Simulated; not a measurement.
# SiI2, BLYP: a self-consistent calculation at fixed positions

Program: an electronic-structure code (development build), plane waves with its own PAW datasets. The cell is a known structure type with other elements put in, then strained and with its atoms displaced. It was generated, and needn't be a real material.

## Input

Lengths are in Å, energies in eV and positions fractional. Keys for the starting density, mixing and convergence are left out.

```yaml
crystal:
  lattice:
    - [0.114185, 4.145682, 4.211778]
    - [4.125965, 0.182771, 4.143192]
    - [4.242425, 4.193556, 0.066311]
  atoms:
    - { symbol: Si, position: [0.010069, 0.025631, 0.993046] }
    - { symbol: I, position: [0.261242, 0.243949, 0.250821] }
    - { symbol: I, position: [0.740202, 0.777326, 0.72407] }
kpoints:
  mp_grid: { grid: [4, 4, 4], shift: [0.5, 0.5, 0.0] }
magnetization:
  spin_polarized: false
scf:
  occupations: { method: fermi_dirac }
  lower_state_search: "off"
hamiltonian:
  pseudopotentials: { kind: paw }
  xc: blyp
basis:
  ecutwfc: 420
```

## Result

- Free energy: -15699.8150 eV per cell, -5233.2717 eV per atom (its zero depends on the PAW datasets)
- Energy extrapolated to zero smearing: -15699.8133 eV per cell
- Valence electrons: 38
- k-points at the start of the run: 32
- Spin: not polarised

Electrons near each atom are the smooth valence density's integral over a sphere (radii in Å: Si 1.40, I 1.40). The spheres may overlap, only waves up to 11 Å⁻¹ are summed, and the values aren't ionic charges.

| Atom | Electrons |
|---|---|
| Si 1 | 2.35 |
| I 2 | 14.99 |
| I 3 | 14.99 |

Long-wave Fourier components of the smooth valence density, as its integral over the cell times exp(-iG·r), in electrons:

| h k l | d, Å | Re | Im |
|---|---|---|---|
| 1 1 1 | 4.893 | 3.36 | -0.35 |
| 0 0 1 | 4.789 | -0.16 | -0.09 |
| 1 0 0 | 4.714 | 0.28 | -0.12 |
| 0 1 0 | 4.610 | 4.75 | -0.49 |
| 1 1 0 | 4.143 | -23.5 | 1.40 |
| 0 1 1 | 4.122 | -23.5 | -0.52 |
| 1 0 1 | 4.072 | -23.0 | -1.88 |
| 1 1 2 | 2.982 | 20.7 | 1.59 |
| 2 1 1 | 2.953 | 20.6 | -0.15 |
| 1 0 -1 | 2.925 | 20.5 | -1.73 |
| 1 2 1 | 2.919 | 20.4 | -1.44 |
| 0 1 -1 | 2.857 | 19.5 | -2.91 |
| 1 -1 0 | 2.819 | 19.5 | 1.24 |
| 1 2 2 | 2.530 | 0.03 | -0.17 |

This state isn't known to be the ground state.
